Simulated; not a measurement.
# O6WBa2Ni, a composed functional: a self-consistent calculation at fixed positions

Program: an electronic-structure code (development build), plane waves with its own PAW datasets. The cell is strained, with displaced atoms. It was generated, and needn't be a real material.

## Input

Lengths are in Å, energies in eV and positions fractional. Keys for the starting density, mixing and convergence are left out.

```yaml
crystal:
  lattice:
    - [0.03128, 4.071131, 4.014871]
    - [4.07971, -0.03382, 4.079971]
    - [3.994848, 4.051369, 0.051042]
  atoms:
    - { symbol: O, position: [0.770221, 0.241022, 0.225588] }
    - { symbol: O, position: [0.232039, 0.765257, 0.235231] }
    - { symbol: O, position: [0.232363, 0.771906, 0.764739] }
    - { symbol: O, position: [0.764754, 0.231501, 0.771533] }
    - { symbol: O, position: [0.235548, 0.228427, 0.76671] }
    - { symbol: O, position: [0.772195, 0.764365, 0.239514] }
    - { symbol: W, position: [0.00073, 0.008828, 0.002398] }
    - { symbol: Ba, position: [0.253025, 0.246637, 0.240741] }
    - { symbol: Ba, position: [0.749623, 0.740803, 0.752848] }
    - { symbol: Ni, position: [0.499526, 0.502109, 0.49925] }
kpoints:
  mp_grid: { grid: [4, 4, 4], shift: [0.5, 0.0, 0.5] }
magnetization:
  spin_polarized: false
scf:
  occupations: { method: fermi_dirac }
  lower_state_search: "off"
hamiltonian:
  pseudopotentials: { kind: paw }
  xc:
    exchange: { pbe: { weight: 1.0, kappa: 0.733, mu: 0.1625 } }
    correlation: { pbe: { weight: 1.0, beta: 0.0484 } }
basis:
  ecutwfc: 420
```

## Result

- Free energy: -31324.3362 eV per cell, -3132.4336 eV per atom (its zero depends on the PAW datasets)
- Energy extrapolated to zero smearing: -31324.2568 eV per cell
- Valence electrons: 88
- k-points at the start of the run: 32
- Spin: not polarised

Electrons near each atom are the smooth valence density's integral over a sphere (radii in Å: O 0.95, W 1.40, Ba 1.40, Ni 1.38). The spheres may overlap, only waves up to 11 Å⁻¹ are summed, and the values aren't ionic charges.

| Atom | Electrons |
|---|---|
| O 1 | 5.78 |
| O 2 | 5.73 |
| O 3 | 5.72 |
| O 4 | 5.73 |
| O 5 | 5.78 |
| O 6 | 5.73 |
| W 7 | 14.06 |
| Ba 8 | 7.41 |
| Ba 9 | 7.41 |
| Ni 10 | 17.34 |

Long-wave Fourier components of the smooth valence density, as its integral over the cell times exp(-iG·r), in electrons:

| h k l | d, Å | Re | Im |
|---|---|---|---|
| 0 1 0 | 4.736 | -2.31 | -0.32 |
| 1 1 1 | 4.684 | -1.83 | -0.67 |
| 1 0 0 | 4.635 | -2.05 | -0.12 |
| 0 0 1 | 4.605 | -1.63 | -0.21 |
| 1 0 1 | 4.078 | 24.4 | -0.31 |
| 1 1 0 | 4.021 | 24.4 | -1.32 |
| 0 1 1 | 4.020 | 24.4 | -1.39 |
| 1 2 1 | 2.885 | 18.1 | 0.01 |
| 1 -1 0 | 2.882 | 18.0 | -0.43 |
| 0 1 -1 | 2.868 | 17.9 | -1.65 |
| 2 1 1 | 2.858 | 17.9 | -0.23 |
| 1 1 2 | 2.844 | 17.7 | -0.45 |
| 1 0 -1 | 2.803 | 17.5 | 0.51 |
| 1 -1 1 | 2.470 | -7.50 | 0.01 |

This state isn't known to be the ground state.
